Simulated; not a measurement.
# Li4Se2, a composed functional: a self-consistent calculation at fixed positions

Program: an electronic-structure code (development build), plane waves with its own PAW datasets. The cell is a known structure type with other elements put in, at an estimated volume, with no exact symmetry. It was generated, and needn't be a real material.

## Input

Lengths are in Å, energies in eV and positions fractional. Keys for the starting density, mixing and convergence are left out.

```yaml
crystal:
  lattice:
    - [-5.77509814, 2.94024664, 2.85954663]
    - [2.88980493, 0.01434304, 2.84971531]
    - [2.85822589, 2.83567721, 0.04592307]
  atoms:
    - { symbol: Li, position: [0.131509, 0.332353, 0.437087] }
    - { symbol: Li, position: [0.639291, 0.956548, 0.870403] }
    - { symbol: Li, position: [0.374455, 0.089858, 0.156137] }
    - { symbol: Li, position: [0.85053, 0.572376, 0.698999] }
    - { symbol: Se, position: [0.013726, 0.031837, 0.97578] }
    - { symbol: Se, position: [0.495234, 0.427792, 0.559768] }
kpoints:
  mp_grid: { grid: [3, 5, 5], shift: [0.5, 0.0, 0.5] }
magnetization:
  spin_polarized: false
scf:
  occupations: { method: fermi_dirac }
  lower_state_search: "off"
hamiltonian:
  pseudopotentials: { kind: paw }
  xc: { exchange: rpw86, correlation: pbe }
basis:
  ecutwfc: 420
```

## Result

- Free energy: -11836.1216 eV per cell, -1972.6869 eV per atom (its zero depends on the PAW datasets)
- Energy extrapolated to zero smearing: -11836.1216 eV per cell
- Valence electrons: 44
- k-points at the start of the run: 38
- Spin: not polarised

Electrons near each atom are the smooth valence density's integral over a sphere (radii in Å: Li 1.40, Se 1.40). The spheres may overlap, only waves up to 11 Å⁻¹ are summed, and the values aren't ionic charges.

| Atom | Electrons |
|---|---|
| Li 1 | 3.22 |
| Li 2 | 3.28 |
| Li 3 | 3.09 |
| Li 4 | 3.02 |
| Se 5 | 15.26 |
| Se 6 | 15.30 |

Long-wave Fourier components of the smooth valence density, as its integral over the cell times exp(-iG·r), in electrons:

| h k l | d, Å | Re | Im |
|---|---|---|---|
| 1 0 0 | 6.682 | -0.23 | -1.39 |
| 1 -1 -1 | 3.466 | -0.90 | -0.04 |
| 0 1 0 | 3.418 | 1.79 | -9.05 |
| 0 0 1 | 3.406 | 0.69 | 7.14 |
| 2 0 0 | 3.341 | 22.2 | -1.38 |
| 0 1 1 | 3.320 | 24.3 | 0.15 |
| 1 -1 0 | 3.297 | 21.2 | -3.69 |
| 1 0 -1 | 3.249 | 22.9 | 2.08 |
| 2 -1 -1 | 2.881 | 14.2 | -2.92 |
| 1 0 1 | 2.857 | 13.6 | -1.12 |
| 1 1 0 | 2.840 | 12.9 | 1.31 |
| 1 1 1 | 2.644 | -0.37 | -1.74 |
| 2 -1 0 | 2.643 | 1.90 | 3.56 |
| 2 0 -1 | 2.599 | 0.00 | -5.78 |

This state isn't known to be the ground state.
